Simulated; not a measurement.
# Mg2S6P2, PBE: a self-consistent calculation at fixed positions

Program: an electronic-structure code (development build), plane waves with its own PAW datasets. The cell is a known structure type with other elements put in, at an estimated volume. It was generated, and needn't be a real material.

## Input

Lengths are in Å, energies in eV and positions fractional. Keys for the starting density, mixing and convergence are left out.

```yaml
crystal:
  lattice:
    - [6.061722, 0.0, 0.0]
    - [-3.030861, 5.249608, 0.0]
    - [0.0, -3.499736, 6.371557]
  atoms:
    - { symbol: Mg, position: [0.16788, 0.33576, 0.50364] }
    - { symbol: Mg, position: [0.83212, 0.66424, 0.49636] }
    - { symbol: S, position: [0.41104, 0.15724, 0.24522] }
    - { symbol: S, position: [0.08798, 0.49902, 0.24522] }
    - { symbol: S, position: [0.7462, 0.83418, 0.24522] }
    - { symbol: S, position: [0.58896, 0.84276, 0.75478] }
    - { symbol: S, position: [0.91202, 0.50098, 0.75478] }
    - { symbol: S, position: [0.2538, 0.16582, 0.75478] }
    - { symbol: P, position: [0.44516, 0.89032, 0.33548] }
    - { symbol: P, position: [0.55484, 0.10968, 0.66452] }
kpoints:
  mp_grid: { grid: [4, 4, 3], shift: [0.0, 0.5, 0.0] }
magnetization:
  spin_polarized: false
scf:
  occupations: { method: fermi_dirac }
  lower_state_search: "off"
hamiltonian:
  pseudopotentials: { kind: paw }
  xc: pbe
basis:
  ecutwfc: 420
```

## Result

- Free energy: -10778.7262 eV per cell, -1077.8726 eV per atom (its zero depends on the PAW datasets)
- Energy extrapolated to zero smearing: -10778.7262 eV per cell
- Valence electrons: 66
- k-points at the start of the run: 24
- Spin: not polarised

Electrons near each atom are the smooth valence density's integral over a sphere (radii in Å: Mg 1.40, S 1.32, P 1.39). The spheres may overlap, only waves up to 11 Å⁻¹ are summed, and the values aren't ionic charges.

| Atom | Electrons |
|---|---|
| Mg 1 | 9.02 |
| Mg 2 | 9.02 |
| S 3 | 5.43 |
| S 4 | 5.43 |
| S 5 | 5.43 |
| S 6 | 5.43 |
| S 7 | 5.43 |
| S 8 | 5.43 |
| P 9 | 5.45 |
| P 10 | 5.45 |

Long-wave Fourier components of the smooth valence density, as the integral over the cell of the density times exp(-iG·r), in electrons:

| h k l | d, Å | Re | Im |
|---|---|---|---|
| 0 0 1 | 6.372 | -20.9 | 0.00 |
| 0 1 -1 | 5.062 | 1.92 | 0.00 |
| 1 0 0 | 5.062 | 1.92 | 0.00 |
| 1 -1 0 | 5.062 | 1.92 | 0.00 |
| 0 1 0 | 4.601 | -3.25 | 0.00 |
| 1 0 -1 | 4.601 | -3.25 | 0.00 |
| 1 -1 1 | 4.601 | -3.25 | 0.00 |
| 0 1 -2 | 3.534 | -6.59 | 0.00 |
| 1 0 1 | 3.534 | -6.59 | 0.00 |
| 1 -1 -1 | 3.534 | -6.59 | 0.00 |
| 0 0 2 | 3.186 | -4.26 | 0.00 |
| 0 1 1 | 3.090 | 8.21 | 0.00 |
| 1 0 -2 | 3.090 | 8.21 | 0.00 |
| 1 -1 2 | 3.090 | 8.21 | 0.00 |

This state isn't known to be the ground state.
